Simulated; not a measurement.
# Ga4Au8, PBE: a self-consistent calculation at fixed positions

Program: an electronic-structure code (development build), plane waves with its own PAW datasets. The cell is disordered. It was generated, and needn't be a real material.

## Input

Lengths are in Å, energies in eV and positions fractional. Keys for the starting density, mixing and convergence are left out.

```yaml
crystal:
  lattice:
    - [7.683536, 0.060705, -0.118818]
    - [1.122894, 5.532569, 0.341158]
    - [-0.64964, -0.739087, 5.357907]
  atoms:
    - { symbol: Ga, position: [0.131933, 0.149163, 0.878199] }
    - { symbol: Ga, position: [0.988235, 0.695972, 0.05556] }
    - { symbol: Au, position: [0.027313, 0.798424, 0.548692] }
    - { symbol: Au, position: [0.421226, 0.350642, 0.641674] }
    - { symbol: Au, position: [0.804305, 0.409138, 0.748858] }
    - { symbol: Au, position: [0.790243, 0.147172, 0.152197] }
    - { symbol: Ga, position: [0.41476, 0.50388, 0.122684] }
    - { symbol: Ga, position: [0.701205, 0.979821, 0.684112] }
    - { symbol: Au, position: [0.45915, 0.022242, 0.148124] }
    - { symbol: Au, position: [0.381952, 0.848721, 0.638382] }
    - { symbol: Au, position: [0.131055, 0.186273, 0.372754] }
    - { symbol: Au, position: [0.725063, 0.6366, 0.307209] }
kpoints:
  mp_grid: { grid: [3, 3, 4], shift: [0.5, 0.5, 0.0] }
magnetization:
  spin_polarized: false
scf:
  occupations: { method: fermi_dirac }
  lower_state_search: "off"
hamiltonian:
  pseudopotentials: { kind: paw }
  xc: pbe
basis:
  ecutwfc: 420
```

## Result

- Free energy: -120326.9039 eV per cell, -10027.2420 eV per atom (its zero depends on the PAW datasets)
- Energy extrapolated to zero smearing: -120326.8285 eV per cell
- Valence electrons: 204
- k-points at the start of the run: 19
- Spin: not polarised

Electrons near each atom are the smooth valence density's integral over a sphere (radii in Å: Ga 1.40, Au 1.40). The spheres may overlap, only waves up to 11 Å⁻¹ are summed, and the values aren't ionic charges.

| Atom | Electrons |
|---|---|
| Ga 1 | 11.98 |
| Ga 2 | 11.93 |
| Au 3 | 17.87 |
| Au 4 | 17.84 |
| Au 5 | 17.85 |
| Au 6 | 17.85 |
| Ga 7 | 11.79 |
| Ga 8 | 12.02 |
| Au 9 | 17.84 |
| Au 10 | 17.87 |
| Au 11 | 17.84 |
| Au 12 | 17.90 |

Long-wave Fourier components of the smooth valence density, as its integral over the cell times exp(-iG·r), in electrons:

| h k l | d, Å | Re | Im |
|---|---|---|---|
| 1 0 0 | 7.468 | -2.39 | 7.60 |
| 0 1 0 | 5.521 | 15.5 | -7.82 |
| 0 0 1 | 5.383 | -11.7 | -0.48 |
| 1 1 0 | 4.922 | -4.42 | -8.75 |
| 1 0 -1 | 4.636 | -9.13 | 10.3 |
| 1 0 1 | 4.140 | 5.57 | 7.68 |
| 1 -1 0 | 4.076 | 7.46 | -16.5 |
| 0 1 -1 | 4.000 | -3.06 | -10.1 |
| 1 1 -1 | 3.920 | 1.99 | -6.48 |
| 2 0 0 | 3.734 | 2.54 | 19.2 |
| 0 1 1 | 3.724 | -0.06 | -14.6 |
| 2 1 0 | 3.417 | -0.25 | 0.57 |
| 1 1 1 | 3.400 | -0.36 | 14.3 |
| 1 -1 -1 | 3.269 | -19.1 | 20.4 |

This state isn't known to be the ground state.
